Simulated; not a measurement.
# Pd2Cl4, PBEsol +U: a self-consistent calculation at fixed positions

Program: an electronic-structure code (development build), plane waves with its own PAW datasets. The cell is a known structure type with other elements put in, at an estimated volume. It was generated, and needn't be a real material.

## Input

Lengths are in Å, energies in eV and positions fractional. Keys for the starting density, mixing and convergence are left out.

```yaml
crystal:
  lattice:
    - [6.13217986, 0.0, 0.0]
    - [0.0, 6.13217986, 0.0]
    - [0.0, 0.0, 4.03099872]
  atoms:
    - { symbol: Pd, position: [0.0, 0.0, 0.0], spin: 2.0 }
    - { symbol: Pd, position: [0.5, 0.5, 0.5], spin: 2.0 }
    - { symbol: Cl, position: [0.304, 0.304, 0.0] }
    - { symbol: Cl, position: [0.696, 0.696, 0.0] }
    - { symbol: Cl, position: [0.804, 0.196, 0.5] }
    - { symbol: Cl, position: [0.196, 0.804, 0.5] }
kpoints:
  mp_grid: { grid: [3, 3, 5], shift: [0.5, 0.5, 0.0] }
magnetization:
  spin_polarized: true
scf:
  occupations: { method: fermi_dirac, width: 0.0393 }
hamiltonian:
  pseudopotentials: { kind: paw }
  xc: pbesol
  hubbard:
    projectors: all-electron-ortho-atomic
    sites: [{ species: Pd, l: d, u_eff: 1.69 }]
basis:
  ecutwfc: 420
```

## Result

- Free energy: -18056.6161 eV per cell, -3009.4360 eV per atom (its zero depends on the PAW datasets)
- Energy extrapolated to zero smearing: -18056.6130 eV per cell
- Valence electrons: 64
- k-points at the start of the run: 23 (the crystal's symmetry wasn't imposed)
- Spin: collinear
- Total spin moment of the cell: about 0.0 μB

Electrons near each atom are the smooth valence density's integral over a sphere (radii in Å: Pd 1.40, Cl 1.28). The spheres may overlap, only waves up to 11 Å⁻¹ are summed, and the values aren't ionic charges. The spin moments are the program's own, from other spheres that don't overlap.

| Atom | Electrons | Spin moment, μB |
|---|---|---|
| Pd 1 | 16.84 | -0.93 |
| Pd 2 | 16.84 | 0.93 |
| Cl 3 | 6.08 | 0.09 |
| Cl 4 | 6.08 | 0.09 |
| Cl 5 | 6.08 | -0.09 |
| Cl 6 | 6.08 | -0.09 |

Long-wave Fourier components of the smooth valence density, as its integral over the cell times exp(-iG·r), in electrons:

| h k l | d, Å | Re | Im |
|---|---|---|---|
| 1 1 0 | 4.336 | 30.5 | 0.00 |
| 1 -1 0 | 4.336 | 30.5 | 0.00 |
| 0 1 1 | 3.368 | 19.7 | 0.00 |
| 0 1 -1 | 3.368 | 19.7 | 0.00 |
| 1 0 1 | 3.368 | 19.7 | 0.00 |
| 1 0 -1 | 3.368 | 19.7 | 0.00 |
| 0 2 0 | 3.066 | 12.5 | 0.00 |
| 2 0 0 | 3.066 | 12.5 | 0.00 |
| 1 1 1 | 2.952 | -11.9 | 0.00 |
| 1 1 -1 | 2.952 | -11.9 | 0.00 |
| 1 -1 1 | 2.952 | 11.9 | 0.00 |
| 1 -1 -1 | 2.952 | 11.9 | 0.00 |
| 1 2 0 | 2.742 | 7.12 | 0.00 |
| 1 -2 0 | 2.742 | -7.12 | 0.00 |

This state isn't known to be the ground state.
